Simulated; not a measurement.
# AuAl2, PBE: a self-consistent calculation at fixed positions

Program: an electronic-structure code (development build), plane waves with its own PAW datasets. The cell is strained, with displaced atoms. It was generated, and needn't be a real material.

## Input

Lengths are in Å, energies in eV and positions fractional. Keys for the starting density, mixing and convergence are left out.

```yaml
crystal:
  lattice:
    - [0.012415, 2.88543, 2.747756]
    - [2.960761, -0.071866, 2.832038]
    - [2.947962, 2.956912, -0.059067]
  atoms:
    - { symbol: Au, position: [0.986573, 0.042271, 0.987817] }
    - { symbol: Al, position: [0.137275, 0.220887, 0.39202] }
    - { symbol: Al, position: [0.718137, 0.848551, 0.715288] }
kpoints:
  mp_grid: { grid: [6, 5, 5], shift: [0.5, 0.5, 0.0] }
magnetization:
  spin_polarized: false
scf:
  occupations: { method: gaussian, width: 0.0211 }
  lower_state_search: "off"
hamiltonian:
  pseudopotentials: { kind: paw }
  xc: pbe
basis:
  ecutwfc: 420
```

## Result

- Free energy: -14222.9040 eV per cell, -4740.9680 eV per atom (its zero depends on the PAW datasets)
- Energy extrapolated to zero smearing: -14222.9039 eV per cell
- Valence electrons: 25
- k-points at the start of the run: 75
- Spin: not polarised

Electrons near each atom are the smooth valence density's integral over a sphere (radii in Å: Au 1.40, Al 1.40). The spheres may overlap, only waves up to 11 Å⁻¹ are summed, and the values aren't ionic charges.

| Atom | Electrons |
|---|---|
| Au 1 | 18.50 |
| Al 2 | 3.11 |
| Al 3 | 2.67 |

Long-wave Fourier components of the smooth valence density, as its integral over the cell times exp(-iG·r), in electrons:

| h k l | d, Å | Re | Im |
|---|---|---|---|
| 0 1 0 | 3.421 | 13.2 | -3.56 |
| 0 0 1 | 3.401 | 12.0 | 1.36 |
| 1 1 1 | 3.308 | 12.4 | -1.30 |
| 1 0 0 | 3.289 | 12.9 | 1.20 |
| 1 0 1 | 2.954 | 10.5 | 1.76 |
| 0 1 1 | 2.948 | 10.5 | -1.61 |
| 1 1 0 | 2.817 | 10.3 | -2.15 |
| 0 1 -1 | 2.091 | 6.76 | -2.56 |
| 1 1 2 | 2.087 | 7.13 | -0.04 |
| 1 -1 0 | 2.087 | 6.92 | 2.50 |
| 1 2 1 | 2.046 | 6.51 | -2.54 |
| 1 0 -1 | 2.028 | 6.84 | -0.16 |
| 2 1 1 | 1.990 | 6.57 | -0.22 |
| 1 -1 1 | 1.800 | 5.25 | 2.40 |

This state isn't known to be the ground state.
